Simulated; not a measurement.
# Ga3Dy, PBE: a self-consistent calculation at fixed positions

Program: an electronic-structure code (development build), plane waves with its own PAW datasets. The cell matches entry 1524226 of the Crystallography Open Database, at 1.026 times its volume per atom.

## Input

Lengths are in Å, energies in eV and positions fractional. Keys for the starting density, mixing and convergence are left out.

```yaml
crystal:
  lattice:
    - [4.308367, 0.0, 0.0]
    - [0.0, 4.308367, 0.0]
    - [0.0, 0.0, 4.308367]
  atoms:
    - { symbol: Ga, position: [0.0, 0.5, 0.5] }
    - { symbol: Ga, position: [0.5, 0.0, 0.5] }
    - { symbol: Ga, position: [0.5, 0.5, 0.0] }
    - { symbol: Dy, position: [0.0, 0.0, 0.0] }
kpoints:
  mp_grid: { grid: [4, 4, 4], shift: [0.0, 0.0, 0.0] }
magnetization:
  spin_polarized: false
scf:
  occupations: { method: fermi_dirac, width: 0.0815 }
  lower_state_search: "off"
hamiltonian:
  pseudopotentials: { kind: paw }
  xc: pbe
basis:
  ecutwfc: 420
```

## Result

- Free energy: -21952.8658 eV per cell, -5488.2165 eV per atom (its zero depends on the PAW datasets)
- Energy extrapolated to zero smearing: -21952.5797 eV per cell
- Valence electrons: 59
- k-points at the start of the run: 10
- Spin: not polarised

Electrons near each atom are the smooth valence density's integral over a sphere (radii in Å: Ga 1.40, Dy 1.40). The spheres may overlap, only waves up to 11 Å⁻¹ are summed, and the values aren't ionic charges.

| Atom | Electrons |
|---|---|
| Ga 1 | 11.94 |
| Ga 2 | 11.94 |
| Ga 3 | 11.94 |
| Dy 4 | 18.01 |

Long-wave Fourier components of the smooth valence density, as its integral over the cell times exp(-iG·r), in electrons:

| h k l | d, Å | Re | Im |
|---|---|---|---|
| 0 0 1 | 4.308 | 4.93 | 0.00 |
| 0 1 0 | 4.308 | 4.93 | 0.00 |
| 1 0 0 | 4.308 | 4.93 | 0.00 |
| 0 1 1 | 3.046 | 3.58 | 0.00 |
| 0 1 -1 | 3.046 | 3.58 | 0.00 |
| 1 0 1 | 3.046 | 3.58 | 0.00 |
| 1 0 -1 | 3.046 | 3.58 | 0.00 |
| 1 1 0 | 3.046 | 3.58 | 0.00 |
| 1 -1 0 | 3.046 | 3.58 | 0.00 |
| 1 1 1 | 2.487 | 35.1 | 0.00 |
| 1 1 -1 | 2.487 | 35.1 | 0.00 |
| 1 -1 1 | 2.487 | 35.1 | 0.00 |
| 1 -1 -1 | 2.487 | 35.1 | 0.00 |
| 0 0 2 | 2.154 | 31.4 | 0.00 |

This state isn't known to be the ground state.
